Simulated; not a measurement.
# B2Ru3Re, PBE with spin-orbit coupling: a self-consistent calculation at fixed positions

Program: an electronic-structure code (development build), plane waves with its own PAW datasets. The cell is a known structure type with other elements put in, at an estimated volume. It was generated, and needn't be a real material.

## Input

Lengths are in Å, energies in eV and positions fractional. Keys for the starting density, mixing and convergence are left out.

```yaml
crystal:
  lattice:
    - [5.19884114, 0.0, 0.0]
    - [-2.59942057, 4.5023311, 0.0]
    - [0.0, 0.0, 2.81447339]
  atoms:
    - { symbol: B, position: [0.3333, 0.6667, 0.0] }
    - { symbol: B, position: [0.6666, 0.3333, 0.0] }
    - { symbol: Ru, position: [0.5, 0.0, 0.5], spin: 2, spin_axis: [0.0, 0.0, 1.0] }
    - { symbol: Ru, position: [0.5, 0.5, 0.5], spin: 2, spin_axis: [0.0, 0.0, 1.0] }
    - { symbol: Ru, position: [0.0, 0.5, 0.5], spin: 2, spin_axis: [0.0, 0.0, 1.0] }
    - { symbol: Re, position: [0.0, 0.0, 0.0], spin: 2, spin_axis: [0.0, 0.0, 1.0] }
kpoints:
  mp_grid: { grid: [4, 4, 6], shift: [0.0, 0.0, 0.5] }
magnetization:
  noncollinear: true
  spin_orbit: true
scf:
  occupations: { method: fermi_dirac }
hamiltonian:
  pseudopotentials: { kind: paw_fr }
  xc: pbe
basis:
  ecutwfc: 420
```

## Result

- Free energy: -28846.1537 eV per cell, -4807.6923 eV per atom (its zero depends on the PAW datasets)
- Energy extrapolated to zero smearing: -28846.0984 eV per cell
- Valence electrons: 69
- k-points at the start of the run: 30
- Spin: spinor wavefunctions, with every site's spin moment under 0.01 μB

Electrons near each atom are the smooth valence density's integral over a sphere (radii in Å: B 1.15, Ru 1.40, Re 1.40). The spheres may overlap, only waves up to 11 Å⁻¹ are summed, and the values aren't ionic charges.

| Atom | Electrons |
|---|---|
| B 1 | 3.76 |
| B 2 | 3.76 |
| Ru 3 | 16.05 |
| Ru 4 | 16.05 |
| Ru 5 | 16.05 |
| Re 6 | 13.37 |

Long-wave Fourier components of the smooth valence density, as its integral over the cell times exp(-iG·r), in electrons:

| h k l | d, Å | Re | Im |
|---|---|---|---|
| 0 1 0 | 4.502 | -3.49 | 0.00 |
| 1 0 0 | 4.502 | -3.49 | 0.00 |
| 1 -1 0 | 4.502 | -3.49 | 0.00 |
| 0 0 1 | 2.814 | -17.2 | 0.00 |
| 1 1 0 | 2.599 | 0.68 | 0.00 |
| 1 -2 0 | 2.599 | 0.68 | 0.00 |
| 2 -1 0 | 2.599 | 0.68 | 0.00 |
| 0 1 1 | 2.386 | 12.6 | 0.00 |
| 0 1 -1 | 2.386 | 12.6 | 0.00 |
| 1 0 1 | 2.386 | 12.6 | 0.00 |
| 1 0 -1 | 2.386 | 12.6 | 0.00 |
| 1 -1 1 | 2.386 | 12.6 | 0.00 |
| 1 -1 -1 | 2.386 | 12.6 | 0.00 |
| 0 2 0 | 2.251 | 25.6 | 0.00 |

This state isn't known to be the ground state.
